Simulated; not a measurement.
# Zn2Sb2Eu2, r2SCAN: a self-consistent calculation at fixed positions

Program: an electronic-structure code (development build), plane waves with its own PAW datasets. The cell is a known structure type with other elements put in, at an estimated volume. It was generated, and needn't be a real material.

## Input

Lengths are in Å, energies in eV and positions fractional. Keys for the starting density, mixing and convergence are left out.

```yaml
crystal:
  lattice:
    - [2.292796, 3.971238, 0.0]
    - [-2.292796, 3.971238, 0.0]
    - [0.0, 0.0, 9.183975]
  atoms:
    - { symbol: Zn, position: [0.3333, 0.3334, 0.25] }
    - { symbol: Zn, position: [0.6666, 0.6667, 0.75] }
    - { symbol: Sb, position: [0.3333, 0.3334, 0.75] }
    - { symbol: Sb, position: [0.6666, 0.6667, 0.25] }
    - { symbol: Eu, position: [0.0, 0.0, 0.0] }
    - { symbol: Eu, position: [0.0, 0.0, 0.5] }
kpoints:
  mp_grid: { grid: [5, 5, 2], shift: [0.0, 0.0, 0.0] }
magnetization:
  spin_polarized: false
scf:
  occupations: { method: fermi_dirac }
  lower_state_search: standard
hamiltonian:
  pseudopotentials: { kind: paw }
  xc: r2scan
basis:
  ecutwfc: 500
```

## Result

- Free energy: -37199.0174 eV per cell, -6199.8362 eV per atom (its zero depends on the PAW datasets)
- Energy extrapolated to zero smearing: -37198.8639 eV per cell
- Valence electrons: 88
- k-points at the start of the run: 26 (the crystal's symmetry wasn't imposed)
- Spin: not polarised

Electrons near each atom are the smooth valence density's integral over a sphere (radii in Å: Zn 1.40, Sb 1.40, Eu 1.40). The spheres may overlap, only waves up to 11 Å⁻¹ are summed, and the values aren't ionic charges.

| Atom | Electrons |
|---|---|
| Zn 1 | 11.28 |
| Zn 2 | 11.28 |
| Sb 3 | 13.22 |
| Sb 4 | 13.22 |
| Eu 5 | 14.65 |
| Eu 6 | 14.65 |

Long-wave Fourier components of the smooth valence density, as its integral over the cell times exp(-iG·r), in electrons:

| h k l | d, Å | Re | Im |
|---|---|---|---|
| 0 0 2 | 4.592 | -17.9 | 0.00 |
| 0 1 0 | 3.971 | 3.03 | 0.01 |
| 1 0 0 | 3.971 | 3.03 | -0.01 |
| 1 1 0 | 3.971 | 3.04 | 0.00 |
| 0 1 1 | 3.645 | 1.71 | 0.00 |
| 0 1 -1 | 3.645 | -1.71 | 0.00 |
| 1 0 1 | 3.645 | 1.71 | 0.00 |
| 1 0 -1 | 3.645 | -1.71 | 0.00 |
| 1 1 1 | 3.645 | -1.71 | 0.00 |
| 1 1 -1 | 3.645 | 1.71 | 0.00 |
| 0 1 2 | 3.004 | 36.6 | -0.01 |
| 0 1 -2 | 3.004 | 36.6 | -0.01 |
| 1 0 2 | 3.004 | 36.6 | 0.01 |
| 1 0 -2 | 3.004 | 36.6 | 0.01 |

This state isn't known to be the ground state.
